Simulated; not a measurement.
# Cu2F4, r2SCAN +U: a self-consistent calculation at fixed positions

Program: an electronic-structure code (development build), plane waves with its own PAW datasets. The cell is a known structure type with other elements put in, at an estimated volume. It was generated, and needn't be a real material.

## Input

Lengths are in Å, energies in eV and positions fractional. Keys for the starting density, mixing and convergence are left out.

```yaml
crystal:
  lattice:
    - [4.83191119, 0.0, 0.0]
    - [0.0, 4.83191119, 0.0]
    - [0.0, 0.0, 3.17626492]
  atoms:
    - { symbol: Cu, position: [0.0, 0.0, 0.0], spin: 1.0 }
    - { symbol: Cu, position: [0.5, 0.5, 0.5], spin: -1.0 }
    - { symbol: F, position: [0.304, 0.304, 0.0] }
    - { symbol: F, position: [0.696, 0.696, 0.0] }
    - { symbol: F, position: [0.804, 0.196, 0.5] }
    - { symbol: F, position: [0.196, 0.804, 0.5] }
kpoints:
  mp_grid: { grid: [4, 4, 6], shift: [0.5, 0.5, 0.0] }
magnetization:
  spin_polarized: true
scf:
  occupations: { method: fermi_dirac }
hamiltonian:
  pseudopotentials: { kind: paw }
  xc: r2scan
  hubbard:
    projectors: all-electron-ortho-atomic
    sites: [{ species: Cu, l: d, u_eff: 2.59 }]
basis:
  ecutwfc: 500
```

## Result

- Free energy: -16499.5800 eV per cell, -2749.9300 eV per atom (its zero depends on the PAW datasets)
- Energy extrapolated to zero smearing: -16499.5799 eV per cell
- Valence electrons: 66
- k-points at the start of the run: 24
- Spin: collinear
- Total spin moment of the cell: about 0.0 μB

Electrons near each atom are the smooth valence density's integral over a sphere (radii in Å: Cu 1.40, F 0.96). The spheres may overlap, only waves up to 11 Å⁻¹ are summed, and the values aren't ionic charges. The spin moments are the program's own, from other spheres that don't overlap.

| Atom | Electrons | Spin moment, μB |
|---|---|---|
| Cu 1 | 18.31 | 0.83 |
| Cu 2 | 18.31 | -0.83 |
| F 3 | 6.74 | 0.03 |
| F 4 | 6.74 | 0.03 |
| F 5 | 6.74 | -0.03 |
| F 6 | 6.74 | -0.03 |

Long-wave Fourier components of the smooth valence density, as its integral over the cell times exp(-iG·r), in electrons:

| h k l | d, Å | Re | Im |
|---|---|---|---|
| 1 1 0 | 3.417 | 32.7 | 0.00 |
| 1 -1 0 | 3.417 | 32.7 | 0.00 |
| 0 1 1 | 2.654 | 20.3 | 0.00 |
| 0 1 -1 | 2.654 | 20.3 | 0.00 |
| 1 0 1 | 2.654 | 20.3 | 0.00 |
| 1 0 -1 | 2.654 | 20.3 | 0.00 |
| 0 2 0 | 2.416 | 11.0 | 0.00 |
| 2 0 0 | 2.416 | 11.0 | 0.00 |
| 1 1 1 | 2.326 | -16.4 | 0.00 |
| 1 1 -1 | 2.326 | -16.4 | 0.00 |
| 1 -1 1 | 2.326 | 16.4 | 0.00 |
| 1 -1 -1 | 2.326 | 16.4 | 0.00 |
| 1 2 0 | 2.161 | 10.4 | 0.00 |
| 1 -2 0 | 2.161 | -10.4 | 0.00 |

This state isn't known to be the ground state.
